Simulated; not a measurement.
# OV, a composed functional: a self-consistent calculation at fixed positions

Program: an electronic-structure code (development build), plane waves with its own PAW datasets. The cell is a known structure type with other elements put in, at an estimated volume. It was generated, and needn't be a real material.

## Input

Lengths are in Å, energies in eV and positions fractional. Keys for the starting density, mixing and convergence are left out.

```yaml
crystal:
  lattice:
    - [0.0, 2.173875, 2.173875]
    - [2.173875, 0.0, 2.173875]
    - [2.173875, 2.173875, 0.0]
  atoms:
    - { symbol: O, position: [0.5, 0.5, 0.5] }
    - { symbol: V, position: [0.0, 0.0, 0.0], spin: 2.0 }
kpoints:
  mp_grid: { grid: [4, 4, 4], shift: [0, 0, 0] }
magnetization:
  spin_polarized: true
scf:
  occupations: { method: cold, width: 0.0161 }
hamiltonian:
  pseudopotentials: { kind: paw }
  xc:
    exchange: hjs_pbesol
    correlation: pbesol
    exx: { coeff: 0.339, omega: 0.252 }
basis:
  ecutwfc: 420
```

## Result

The hybrid ran on the mesh above. Its free energy and density were then corrected to a 7×7×7 mesh, by adding the change that a PBEsol run showed between the two meshes.

- Free energy: -3459.9901 eV per cell, -1729.9950 eV per atom (its zero depends on the PAW datasets)
- Valence electrons: 19
- k-points at the start of the run: 8
- Spin: collinear
- Total spin moment of the cell: about 2.4 μB

Electrons near each atom are the smooth valence density's integral over a sphere (radii in Å: O 0.95, V 1.40). The spheres may overlap, only waves up to 11 Å⁻¹ are summed, and the values aren't ionic charges. The spin moments are the program's own, from other spheres that don't overlap.

| Atom | Electrons | Spin moment, μB |
|---|---|---|
| O 1 | 5.78 | 0.08 |
| V 2 | 12.29 | 2.32 |

Long-wave Fourier components of the smooth valence density, as its integral over the cell times exp(-iG·r), in electrons:

| h k l | d, Å | Re | Im |
|---|---|---|---|
| 0 0 1 | 2.510 | 3.38 | 0.00 |
| 0 1 0 | 2.510 | 3.38 | 0.00 |
| 1 0 0 | 2.510 | 3.38 | 0.00 |
| 1 1 1 | 2.510 | 3.38 | 0.00 |
| 0 1 1 | 2.174 | 9.73 | 0.00 |
| 1 0 1 | 2.174 | 9.73 | 0.00 |
| 1 1 0 | 2.174 | 9.73 | 0.00 |
| 0 1 -1 | 1.537 | 5.87 | 0.00 |
| 1 0 -1 | 1.537 | 5.87 | 0.00 |
| 1 1 2 | 1.537 | 5.87 | 0.00 |
| 1 2 1 | 1.537 | 5.87 | 0.00 |
| 1 -1 0 | 1.537 | 5.87 | 0.00 |
| 2 1 1 | 1.537 | 5.87 | 0.00 |
| 0 1 2 | 1.311 | 1.58 | 0.00 |

This state isn't known to be the ground state.
